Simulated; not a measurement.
# F6KRb2Bi, a composed functional: a self-consistent calculation at fixed positions

Program: an electronic-structure code (development build), plane waves with its own PAW datasets. The cell is strained, with displaced atoms. It was generated, and needn't be a real material.

## Input

Lengths are in Å, energies in eV and positions fractional. Keys for the starting density, mixing and convergence are left out.

```yaml
crystal:
  lattice:
    - [-0.062011, 4.567117, 4.604678]
    - [4.655248, -0.038156, 4.580822]
    - [4.581489, 4.469503, 0.035603]
  atoms:
    - { symbol: F, position: [0.780423, 0.222847, 0.211387] }
    - { symbol: F, position: [0.272906, 0.735349, 0.217496] }
    - { symbol: F, position: [0.199946, 0.784554, 0.764148] }
    - { symbol: F, position: [0.740063, 0.23847, 0.771882] }
    - { symbol: F, position: [0.246862, 0.248379, 0.770729] }
    - { symbol: F, position: [0.797491, 0.772285, 0.201769] }
    - { symbol: K, position: [0.510822, 0.522047, 0.44406] }
    - { symbol: Rb, position: [0.279091, 0.222502, 0.236767] }
    - { symbol: Rb, position: [0.770105, 0.742018, 0.743905] }
    - { symbol: Bi, position: [0.985067, 0.00493, 0.002199] }
kpoints:
  mp_grid: { grid: [2, 2, 2], shift: [0, 0, 0] }
magnetization:
  spin_polarized: false
scf:
  occupations: { method: fermi_dirac }
hamiltonian:
  pseudopotentials: { kind: paw }
  xc:
    exchange: pbe
    correlation: pbe
    exx: [{ coeff: 0.399, omega: 0.567 }, { coeff: 0.03 }]
basis:
  ecutwfc: 420
```

## Result

The hybrid ran on the mesh above. Its free energy and density were then corrected to a 4×4×4 mesh, by adding the change that a PBE run showed between the two meshes.

- Free energy: -25337.6529 eV per cell, -2533.7653 eV per atom (its zero depends on the PAW datasets)
- Valence electrons: 84
- k-points at the start of the run: 8
- Spin: not polarised

Electrons near each atom are the smooth valence density's integral over a sphere (radii in Å: F 0.96, K 1.40, Rb 1.40, Bi 1.40). The spheres may overlap, only waves up to 11 Å⁻¹ are summed, and the values aren't ionic charges.

| Atom | Electrons |
|---|---|
| F 1 | 6.83 |
| F 2 | 6.78 |
| F 3 | 6.78 |
| F 4 | 6.77 |
| F 5 | 6.75 |
| F 6 | 6.85 |
| K 7 | 8.05 |
| Rb 8 | 7.44 |
| Rb 9 | 7.44 |
| Bi 10 | 13.13 |

Long-wave Fourier components of the smooth valence density, as its integral over the cell times exp(-iG·r), in electrons:

| h k l | d, Å | Re | Im |
|---|---|---|---|
| 1 0 0 | 5.367 | 8.01 | 1.37 |
| 0 1 0 | 5.329 | 8.65 | 0.52 |
| 1 1 1 | 5.271 | 6.30 | -0.37 |
| 0 0 1 | 5.216 | 12.4 | -1.92 |
| 0 1 1 | 4.648 | 18.9 | -0.04 |
| 1 1 0 | 4.575 | 18.7 | 3.36 |
| 1 0 1 | 4.536 | 17.8 | 5.04 |
| 1 -1 0 | 3.295 | 12.6 | -1.37 |
| 1 2 1 | 3.265 | 12.1 | 4.23 |
| 1 0 -1 | 3.256 | 12.4 | -1.64 |
| 2 1 1 | 3.242 | 11.5 | 4.82 |
| 0 1 -1 | 3.200 | 11.3 | -2.31 |
| 1 1 2 | 3.199 | 11.4 | -0.17 |
| 1 -1 -1 | 2.817 | -2.52 | 1.95 |

This state isn't known to be the ground state.
